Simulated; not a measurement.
# Ag8Na4, r2SCAN: a self-consistent calculation at fixed positions

Program: an electronic-structure code (development build), plane waves with its own PAW datasets. The cell is strained, with displaced atoms. It was generated, and needn't be a real material.

## Input

Lengths are in Å, energies in eV and positions fractional. Keys for the starting density, mixing and convergence are left out.

```yaml
crystal:
  lattice:
    - [-3.960362, 7.571873, 3.944095]
    - [4.086539, -0.058832, 4.187935]
    - [3.902976, 3.694877, 0.124732]
  atoms:
    - { symbol: Ag, position: [0.308435, 0.996041, 0.548491] }
    - { symbol: Ag, position: [0.834131, 0.403235, 0.645769] }
    - { symbol: Ag, position: [0.057007, 0.744254, 0.567627] }
    - { symbol: Ag, position: [0.546303, 0.093921, 0.611311] }
    - { symbol: Ag, position: [0.328981, 0.998441, 0.09834] }
    - { symbol: Ag, position: [0.828816, 0.397404, 0.129982] }
    - { symbol: Ag, position: [0.336937, 0.502591, 0.564418] }
    - { symbol: Ag, position: [0.834159, 0.015749, 0.564548] }
    - { symbol: Na, position: [0.057446, 0.059705, 0.922518] }
    - { symbol: Na, position: [0.467656, 0.427744, 0.111215] }
    - { symbol: Na, position: [0.082772, 0.328952, 0.312761] }
    - { symbol: Na, position: [0.635233, 0.862345, 0.262729] }
kpoints:
  mp_grid: { grid: [2, 4, 4], shift: [0.5, 0.0, 0.5] }
magnetization:
  spin_polarized: false
scf:
  occupations: { method: fermi_dirac }
  lower_state_search: "off"
hamiltonian:
  pseudopotentials: { kind: paw }
  xc: r2scan
basis:
  ecutwfc: 500
```

## Result

- Free energy: -66782.7626 eV per cell, -5565.2302 eV per atom (its zero depends on the PAW datasets)
- Energy extrapolated to zero smearing: -66782.6909 eV per cell
- Valence electrons: 188
- k-points at the start of the run: 16
- Spin: not polarised

Electrons near each atom are the smooth valence density's integral over a sphere (radii in Å: Ag 1.40, Na 1.40). The spheres may overlap, only waves up to 11 Å⁻¹ are summed, and the values aren't ionic charges.

| Atom | Electrons |
|---|---|
| Ag 1 | 18.38 |
| Ag 2 | 18.21 |
| Ag 3 | 18.17 |
| Ag 4 | 18.22 |
| Ag 5 | 18.30 |
| Ag 6 | 18.35 |
| Ag 7 | 18.09 |
| Ag 8 | 18.43 |
| Na 9 | 8.36 |
| Na 10 | 8.49 |
| Na 11 | 8.49 |
| Na 12 | 8.30 |

Long-wave Fourier components of the smooth valence density, as its integral over the cell times exp(-iG·r), in electrons:

| h k l | d, Å | Re | Im |
|---|---|---|---|
| 1 0 0 | 8.973 | 3.36 | -4.83 |
| 0 1 0 | 4.943 | 20.6 | -19.8 |
| 0 1 1 | 4.794 | -11.9 | -1.80 |
| 1 -1 0 | 4.663 | -32.8 | -19.6 |
| 1 1 1 | 4.566 | -25.7 | -27.8 |
| 1 0 1 | 4.516 | -6.16 | 9.66 |
| 2 0 0 | 4.487 | -10.9 | 43.0 |
| 0 0 1 | 4.388 | -46.7 | 9.44 |
| 1 1 0 | 4.059 | 1.04 | -11.0 |
| 1 -1 -1 | 3.956 | 5.86 | -4.16 |
| 2 0 1 | 3.754 | -2.23 | -2.30 |
| 2 -1 0 | 3.630 | -19.9 | -17.7 |
| 2 1 1 | 3.598 | -2.89 | 7.32 |
| 1 0 -1 | 3.543 | -1.14 | -3.90 |

This state isn't known to be the ground state.
